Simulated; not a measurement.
# B4Be8O12F4, PBE: a self-consistent calculation at fixed positions

Program: an electronic-structure code (development build), plane waves with its own PAW datasets. The cell is a slab in vacuum. It was generated, and needn't be a real material.

## Input

Lengths are in Å, energies in eV and positions fractional. Keys for the starting density, mixing and convergence are left out.

```yaml
crystal:
  lattice:
    - [4.40705, 0.0, 0.0]
    - [-0.148495, 8.814763, 0.0]
    - [0.0, 0.0, 24.09384322]
  atoms:
    - { symbol: B, position: [0.044609, 0.315145, 0.41182352] }
    - { symbol: B, position: [0.514553, 0.410775, 0.56602945] }
    - { symbol: B, position: [0.545703, 0.784784, 0.41302049] }
    - { symbol: B, position: [0.043443, 0.91128, 0.5696853] }
    - { symbol: Be, position: [0.530535, 0.307026, 0.35487671] }
    - { symbol: Be, position: [0.020183, 0.424754, 0.5107366] }
    - { symbol: Be, position: [0.506335, 0.268123, 0.47223933] }
    - { symbol: Be, position: [0.000758, 0.386877, 0.6244936] }
    - { symbol: Be, position: [0.019028, 0.771807, 0.46868946] }
    - { symbol: Be, position: [0.529115, 0.90171, 0.62339342] }
    - { symbol: Be, position: [0.047921, 0.827047, 0.35455879] }
    - { symbol: Be, position: [0.48946, 0.924442, 0.50512664] }
    - { symbol: O, position: [0.901939, 0.324449, 0.45753815] }
    - { symbol: O, position: [0.355075, 0.435125, 0.61122584] }
    - { symbol: O, position: [0.33637, 0.294031, 0.41237545] }
    - { symbol: O, position: [0.816007, 0.411994, 0.56841788] }
    - { symbol: O, position: [0.855822, 0.26701, 0.35772519] }
    - { symbol: O, position: [0.371062, 0.373803, 0.52271183] }
    - { symbol: O, position: [0.679218, 0.764062, 0.35278722] }
    - { symbol: O, position: [0.187856, 0.87229, 0.51739039] }
    - { symbol: O, position: [0.234289, 0.794998, 0.41171999] }
    - { symbol: O, position: [0.720394, 0.88836, 0.56800807] }
    - { symbol: O, position: [0.685457, 0.829579, 0.45929378] }
    - { symbol: O, position: [0.154566, 0.93581, 0.61573255] }
    - { symbol: F, position: [0.990149, 0.595005, 0.49053266] }
    - { symbol: F, position: [0.486223, 0.727288, 0.64721278] }
    - { symbol: F, position: [0.516527, 0.090818, 0.49387609] }
    - { symbol: F, position: [0.979839, 0.206943, 0.64430856] }
kpoints:
  mp_grid: { grid: [4, 2, 1], shift: [0.0, 0.5, 0.0] }
magnetization:
  spin_polarized: false
scf:
  occupations: { method: fermi_dirac }
  lower_state_search: "off"
hamiltonian:
  pseudopotentials: { kind: paw }
  xc: pbe
efield:
  axis: 3
  dipole_correction: true
basis:
  ecutwfc: 420
```

## Result

- Free energy: -11428.8344 eV per cell, -408.1727 eV per atom (its zero depends on the PAW datasets)
- Energy extrapolated to zero smearing: -11428.7108 eV per cell
- Valence electrons: 128
- k-points at the start of the run: 4
- Spin: not polarised

Electrons near each atom are the smooth valence density's integral over a sphere (radii in Å: B 1.15, Be 1.31, O 0.95, F 0.96). The spheres may overlap, only waves up to 11 Å⁻¹ are summed, and the values aren't ionic charges.

| Atom | Electrons |
|---|---|
| B 1 | 5.47 |
| B 2 | 6.39 |
| B 3 | 4.88 |
| B 4 | 5.52 |
| Be 5 | 3.27 |
| Be 6 | 4.49 |
| Be 7 | 3.72 |
| Be 8 | 3.47 |
| Be 9 | 4.38 |
| Be 10 | 3.40 |
| Be 11 | 2.41 |
| Be 12 | 5.48 |
| O 13 | 6.04 |
| O 14 | 5.91 |
| O 15 | 6.04 |
| O 16 | 6.04 |
| O 17 | 5.76 |
| O 18 | 6.10 |
| O 19 | 5.66 |
| O 20 | 6.02 |
| O 21 | 5.96 |
| O 22 | 5.90 |
| O 23 | 6.03 |
| O 24 | 5.97 |
| F 25 | 6.79 |
| F 26 | 6.63 |
| F 27 | 6.81 |
| F 28 | 6.65 |

Long-wave Fourier components of the smooth valence density, as the integral over the cell of the density times exp(-iG·r), in electrons:

| h k l | d, Å | Re | Im |
|---|---|---|---|
| 0 0 1 | 24.094 | -107 | 4.59 |
| 0 0 2 | 12.047 | 55.9 | -6.36 |
| 0 1 0 | 8.815 | 0.39 | 1.01 |
| 0 1 1 | 8.278 | -0.15 | 0.08 |
| 0 1 -1 | 8.278 | 0.11 | -1.33 |
| 0 0 3 | 8.031 | -7.02 | 3.87 |
| 0 1 2 | 7.114 | -0.51 | -0.78 |
| 0 1 -2 | 7.114 | -0.89 | 0.69 |
| 0 0 4 | 6.024 | -15.7 | 1.74 |
| 0 1 3 | 5.937 | 0.85 | -0.02 |
| 0 1 -3 | 5.937 | 1.01 | 0.17 |
| 0 1 4 | 4.973 | -0.41 | 2.07 |
| 0 1 -4 | 4.973 | 0.06 | -0.51 |
| 0 0 5 | 4.819 | 9.67 | -7.14 |

This state isn't known to be the ground state.
